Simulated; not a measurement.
# AuCrS2B2LiRu, r2SCAN: a self-consistent calculation at fixed positions

Program: an electronic-structure code (development build), plane waves with its own PAW datasets. The cell is a stack of two films. It was generated, and needn't be a real material.

## Input

Lengths are in Å, energies in eV and positions fractional. Keys for the starting density, mixing and convergence are left out.

```yaml
crystal:
  lattice:
    - [3.548816, 0.013137, -0.022734]
    - [1.763028, -3.195262, 0.013261]
    - [-0.065422, -0.081834, 10.513226]
  atoms:
    - { symbol: Au, position: [0.0387, 0.44553, 0.518536] }
    - { symbol: Cr, position: [0.062036, 0.474437, 0.231132] }
    - { symbol: S, position: [0.39219, 0.817419, 0.109521] }
    - { symbol: S, position: [0.723785, 0.143055, 0.349221] }
    - { symbol: B, position: [0.257678, 0.336032, 0.673593] }
    - { symbol: B, position: [0.911657, 0.00576, 0.814402] }
    - { symbol: Li, position: [0.593874, 0.682407, 0.742808] }
    - { symbol: Ru, position: [0.266681, 0.348598, 0.901845] }
kpoints:
  mp_grid: { grid: [6, 6, 2], shift: [0.5, 0.0, 0.5] }
magnetization:
  spin_polarized: false
scf:
  occupations: { method: fermi_dirac }
  lower_state_search: "off"
hamiltonian:
  pseudopotentials: { kind: paw }
  xc: r2scan
basis:
  ecutwfc: 500
```

## Result

- Free energy: -24763.5192 eV per cell, -3095.4399 eV per atom (its zero depends on the PAW datasets)
- Energy extrapolated to zero smearing: -24763.3844 eV per cell
- Valence electrons: 70
- k-points at the start of the run: 36
- Spin: not polarised

Electrons near each atom are the smooth valence density's integral over a sphere (radii in Å: Au 1.40, Cr 1.40, S 1.32, B 1.15, Li 1.40, Ru 1.40). The spheres may overlap, only waves up to 11 Å⁻¹ are summed, and the values aren't ionic charges.

| Atom | Electrons |
|---|---|
| Au 1 | 18.16 |
| Cr 2 | 13.36 |
| S 3 | 5.35 |
| S 4 | 5.45 |
| B 5 | 3.18 |
| B 6 | 2.57 |
| Li 7 | 3.54 |
| Ru 8 | 14.99 |

Long-wave Fourier components of the smooth valence density, as its integral over the cell times exp(-iG·r), in electrons:

| h k l | d, Å | Re | Im |
|---|---|---|---|
| 0 0 1 | 10.512 | -3.25 | -2.59 |
| 0 0 2 | 5.256 | 2.36 | 5.50 |
| 0 0 3 | 3.504 | -17.3 | 18.2 |
| 0 1 0 | 3.201 | -24.2 | -13.1 |
| 1 0 0 | 3.113 | 16.4 | -15.0 |
| 1 1 0 | 3.094 | -26.3 | 6.49 |
| 0 1 1 | 3.076 | 9.00 | 3.25 |
| 0 1 -1 | 3.050 | 3.40 | -1.47 |
| 1 0 -1 | 3.000 | -14.7 | -0.51 |
| 1 1 -1 | 2.971 | 5.87 | 2.10 |
| 1 0 1 | 2.970 | -8.88 | -13.8 |
| 1 1 1 | 2.966 | 4.18 | 4.84 |
| 0 1 2 | 2.753 | 5.69 | -3.27 |
| 0 1 -2 | 2.716 | -11.4 | -5.94 |

This state isn't known to be the ground state.
